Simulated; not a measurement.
# Ru2Lu2N2Cu6, a composed functional: a self-consistent calculation at fixed positions

Program: an electronic-structure code (development build), plane waves with its own PAW datasets. The cell is a stack of two films. It was generated, and needn't be a real material.

## Input

Lengths are in Å, energies in eV and positions fractional. Keys for the starting density, mixing and convergence are left out.

```yaml
crystal:
  lattice:
    - [3.614574, -0.081511, 0.027677]
    - [-0.081511, 3.549078, 0.014746]
    - [0.119449, 0.063643, 15.496943]
  atoms:
    - { symbol: Ru, position: [0.484507, 0.935517, 0.048258] }
    - { symbol: Ru, position: [0.475026, 0.929327, 0.234273] }
    - { symbol: Lu, position: [0.978943, 0.432881, 0.139717] }
    - { symbol: Lu, position: [0.973547, 0.427429, 0.327941] }
    - { symbol: "N", position: [0.244901, 0.704257, 0.623165] }
    - { symbol: "N", position: [0.247841, 0.693152, 0.901408] }
    - { symbol: Cu, position: [0.239364, 0.691033, 0.480607] }
    - { symbol: Cu, position: [0.254376, 0.701708, 0.760843] }
    - { symbol: Cu, position: [0.75345, 0.706723, 0.620868] }
    - { symbol: Cu, position: [0.750069, 0.701174, 0.90283] }
    - { symbol: Cu, position: [0.245165, 0.197444, 0.621096] }
    - { symbol: Cu, position: [0.246834, 0.192743, 0.903775] }
kpoints:
  mp_grid: { grid: [5, 5, 2], shift: [0.5, 0.0, 0.5] }
magnetization:
  spin_polarized: false
scf:
  occupations: { method: fermi_dirac, width: 0.1219 }
  lower_state_search: "off"
hamiltonian:
  pseudopotentials: { kind: paw }
  xc:
    exchange: { pbe: { weight: 1.0, kappa: 0.855, mu: 0.2191 } }
    correlation: pbesol
basis:
  ecutwfc: 420
```

## Result

- Free energy: -81820.7075 eV per cell, -6818.3923 eV per atom (its zero depends on the PAW datasets)
- Energy extrapolated to zero smearing: -81820.5166 eV per cell
- Valence electrons: 206
- k-points at the start of the run: 25
- Spin: not polarised

Electrons near each atom are the smooth valence density's integral over a sphere (radii in Å: Ru 1.40, Lu 1.40, N 1.02, Cu 1.40). The spheres may overlap, only waves up to 11 Å⁻¹ are summed, and the values aren't ionic charges.

| Atom | Electrons |
|---|---|
| Ru 1 | 14.98 |
| Ru 2 | 15.11 |
| Lu 3 | 23.08 |
| Lu 4 | 22.96 |
| N 5 | 5.29 |
| N 6 | 5.24 |
| Cu 7 | 18.22 |
| Cu 8 | 18.26 |
| Cu 9 | 19.41 |
| Cu 10 | 19.46 |
| Cu 11 | 19.57 |
| Cu 12 | 19.61 |

Long-wave Fourier components of the smooth valence density, as its integral over the cell times exp(-iG·r), in electrons:

| h k l | d, Å | Re | Im |
|---|---|---|---|
| 0 0 1 | 15.495 | 7.40 | 9.20 |
| 0 0 2 | 7.748 | -3.88 | -10.6 |
| 0 0 3 | 5.165 | 2.84 | 37.6 |
| 0 0 4 | 3.874 | -44.2 | 5.68 |
| 1 0 0 | 3.611 | 17.1 | -36.1 |
| 0 1 0 | 3.546 | -24.8 | 30.2 |
| 1 0 1 | 3.529 | 11.1 | -3.22 |
| 1 0 -1 | 3.505 | -30.5 | 28.9 |
| 0 1 1 | 3.463 | -12.4 | 1.02 |
| 0 1 -1 | 3.450 | 37.3 | -20.1 |
| 1 0 2 | 3.293 | -5.57 | 2.34 |
| 1 0 -2 | 3.254 | -14.5 | -7.05 |
| 0 1 2 | 3.235 | 7.05 | -1.48 |
| 0 1 -2 | 3.214 | 12.3 | 12.0 |

This state isn't known to be the ground state.
